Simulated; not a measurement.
# La2O11N6, PBEsol: a self-consistent calculation at fixed positions

Program: an electronic-structure code (development build), plane waves with its own PAW datasets. The cell is a crystal's, with a point defect. It was generated, and needn't be a real material.

## Input

Lengths are in Å, energies in eV and positions fractional. Keys for the starting density, mixing and convergence are left out.

```yaml
crystal:
  lattice:
    - [5.244651, 3.102073, 1.626213]
    - [-5.11443, 3.123762, 1.070843]
    - [0.298008, -6.207986, 5.354016]
  atoms:
    - { symbol: La, position: [0.137726, 0.135062, 0.134743] }
    - { symbol: La, position: [0.644094, 0.634795, 0.636913] }
    - { symbol: O, position: [0.489532, 0.089222, 0.07603] }
    - { symbol: O, position: [0.989223, 0.575189, 0.583255] }
    - { symbol: O, position: [0.081521, 0.477335, 0.072662] }
    - { symbol: O, position: [0.568602, 0.980869, 0.571854] }
    - { symbol: O, position: [0.874584, 0.878071, 0.27935] }
    - { symbol: O, position: [0.173062, 0.433402, 0.434545] }
    - { symbol: O, position: [0.678308, 0.934922, 0.932802] }
    - { symbol: O, position: [0.423571, 0.16291, 0.429956] }
    - { symbol: O, position: [0.926425, 0.674835, 0.931791] }
    - { symbol: O, position: [0.558693, 0.557094, 0.301926] }
    - { symbol: O, position: [0.053642, 0.059312, 0.803402] }
    - { symbol: "N", position: [0.986725, 0.446736, 0.449748] }
    - { symbol: "N", position: [0.48717, 0.958184, 0.951233] }
    - { symbol: "N", position: [0.437098, 0.975889, 0.44186] }
    - { symbol: "N", position: [0.948695, 0.479304, 0.940565] }
    - { symbol: "N", position: [0.675725, 0.679805, 0.209738] }
    - { symbol: "N", position: [0.179669, 0.172112, 0.708893] }
kpoints:
  mp_grid: { grid: [4, 4, 3], shift: [0.0, 0.5, 0.0] }
magnetization:
  spin_polarized: false
scf:
  occupations: { method: methfessel_paxton, width: 0.0265 }
  lower_state_search: "off"
hamiltonian:
  pseudopotentials: { kind: paw }
  xc: pbesol
basis:
  ecutwfc: 420
```

## Result

- Free energy: -20748.2848 eV per cell, -1092.0150 eV per atom (its zero depends on the PAW datasets)
- Energy extrapolated to zero smearing: -20748.2842 eV per cell
- Valence electrons: 118
- k-points at the start of the run: 24
- Spin: not polarised

Electrons near each atom are the smooth valence density's integral over a sphere (radii in Å: La 1.40, O 0.95, N 1.02). The spheres may overlap, only waves up to 11 Å⁻¹ are summed, and the values aren't ionic charges.

| Atom | Electrons |
|---|---|
| La 1 | 8.20 |
| La 2 | 8.15 |
| O 3 | 6.38 |
| O 4 | 6.26 |
| O 5 | 5.94 |
| O 6 | 6.02 |
| O 7 | 6.01 |
| O 8 | 6.04 |
| O 9 | 5.93 |
| O 10 | 6.09 |
| O 11 | 5.95 |
| O 12 | 5.84 |
| O 13 | 5.77 |
| N 14 | 6.60 |
| N 15 | 6.61 |
| N 16 | 6.31 |
| N 17 | 5.89 |
| N 18 | 5.87 |
| N 19 | 4.82 |

Long-wave Fourier components of the smooth valence density, as its integral over the cell times exp(-iG·r), in electrons:

| h k l | d, Å | Re | Im |
|---|---|---|---|
| 0 0 1 | 7.353 | -0.81 | -5.24 |
| 1 0 0 | 5.436 | 4.22 | 3.36 |
| 0 1 -1 | 5.337 | 13.8 | -3.07 |
| 1 0 -1 | 5.316 | 14.1 | -2.84 |
| 1 -1 0 | 5.157 | 4.09 | -0.06 |
| 0 1 0 | 5.076 | 4.25 | 3.04 |
| 1 -1 1 | 4.435 | 0.32 | -5.05 |
| 1 -1 -1 | 4.038 | -0.51 | 5.37 |
| 0 1 -2 | 3.824 | -1.31 | -5.53 |
| 1 0 1 | 3.799 | 6.78 | 9.92 |
| 1 0 -2 | 3.678 | -1.93 | -4.90 |
| 0 0 2 | 3.676 | 14.8 | 1.69 |
| 0 1 1 | 3.547 | 6.99 | 6.23 |
| 1 1 -1 | 3.389 | -4.00 | 1.31 |

This state isn't known to be the ground state.
